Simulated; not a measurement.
# F6KVCs2, a composed functional: a self-consistent calculation at fixed positions

Program: an electronic-structure code (development build), plane waves with its own PAW datasets. The cell is strained, with displaced atoms. It was generated, and needn't be a real material.

## Input

Lengths are in Å, energies in eV and positions fractional. Keys for the starting density, mixing and convergence are left out.

```yaml
crystal:
  lattice:
    - [0.026964, 4.401236, 4.419981]
    - [4.531414, -0.037257, 4.484202]
    - [4.529421, 4.463463, -0.035264]
  atoms:
    - { symbol: F, position: [0.780478, 0.226759, 0.22347] }
    - { symbol: F, position: [0.215283, 0.784054, 0.205249] }
    - { symbol: F, position: [0.222966, 0.790208, 0.783717] }
    - { symbol: F, position: [0.779809, 0.199939, 0.800464] }
    - { symbol: F, position: [0.21312, 0.214299, 0.779878] }
    - { symbol: F, position: [0.785918, 0.821273, 0.19993] }
    - { symbol: K, position: [0.504521, 0.49467, 0.491867] }
    - { symbol: V, position: [0.999233, 0.990931, 0.007372] }
    - { symbol: Cs, position: [0.266656, 0.26661, 0.243778] }
    - { symbol: Cs, position: [0.772386, 0.750901, 0.736768] }
kpoints:
  mp_grid: { grid: [4, 4, 4], shift: [0.0, 0.0, 0.5] }
magnetization:
  spin_polarized: false
scf:
  occupations: { method: fermi_dirac }
  lower_state_search: "off"
hamiltonian:
  pseudopotentials: { kind: paw }
  xc: { exchange: slater, correlation: none }
basis:
  ecutwfc: 420
```

## Result

- Free energy: -19651.4936 eV per cell, -1965.1494 eV per atom (its zero depends on the PAW datasets)
- Energy extrapolated to zero smearing: -19651.3108 eV per cell
- Valence electrons: 82
- k-points at the start of the run: 32
- Spin: not polarised

Electrons near each atom are the smooth valence density's integral over a sphere (radii in Å: F 0.96, K 1.40, V 1.40, Cs 1.40). The spheres may overlap, only waves up to 11 Å⁻¹ are summed, and the values aren't ionic charges.

| Atom | Electrons |
|---|---|
| F 1 | 6.65 |
| F 2 | 6.70 |
| F 3 | 6.67 |
| F 4 | 6.68 |
| F 5 | 6.66 |
| F 6 | 6.75 |
| K 7 | 7.89 |
| V 8 | 13.81 |
| Cs 9 | 6.64 |
| Cs 10 | 6.64 |

Long-wave Fourier components of the smooth valence density, as its integral over the cell times exp(-iG·r), in electrons:

| h k l | d, Å | Re | Im |
|---|---|---|---|
| 0 1 0 | 5.212 | 13.3 | -0.14 |
| 0 0 1 | 5.209 | 13.0 | -0.73 |
| 1 1 1 | 5.153 | 14.1 | -0.63 |
| 1 0 0 | 5.112 | 11.8 | 0.22 |
| 0 1 1 | 4.517 | 19.8 | 1.30 |
| 1 1 0 | 4.469 | 21.2 | 3.68 |
| 1 0 1 | 4.450 | 20.5 | 0.82 |
| 0 1 -1 | 3.189 | 12.9 | 0.64 |
| 1 2 1 | 3.187 | 12.4 | 3.93 |
| 1 1 2 | 3.179 | 11.6 | 1.00 |
| 1 0 -1 | 3.166 | 10.9 | -0.33 |
| 1 -1 0 | 3.161 | 10.9 | -0.02 |
| 2 1 1 | 3.119 | 11.3 | -2.53 |
| 0 2 1 | 2.724 | 4.50 | 0.22 |

This state isn't known to be the ground state.
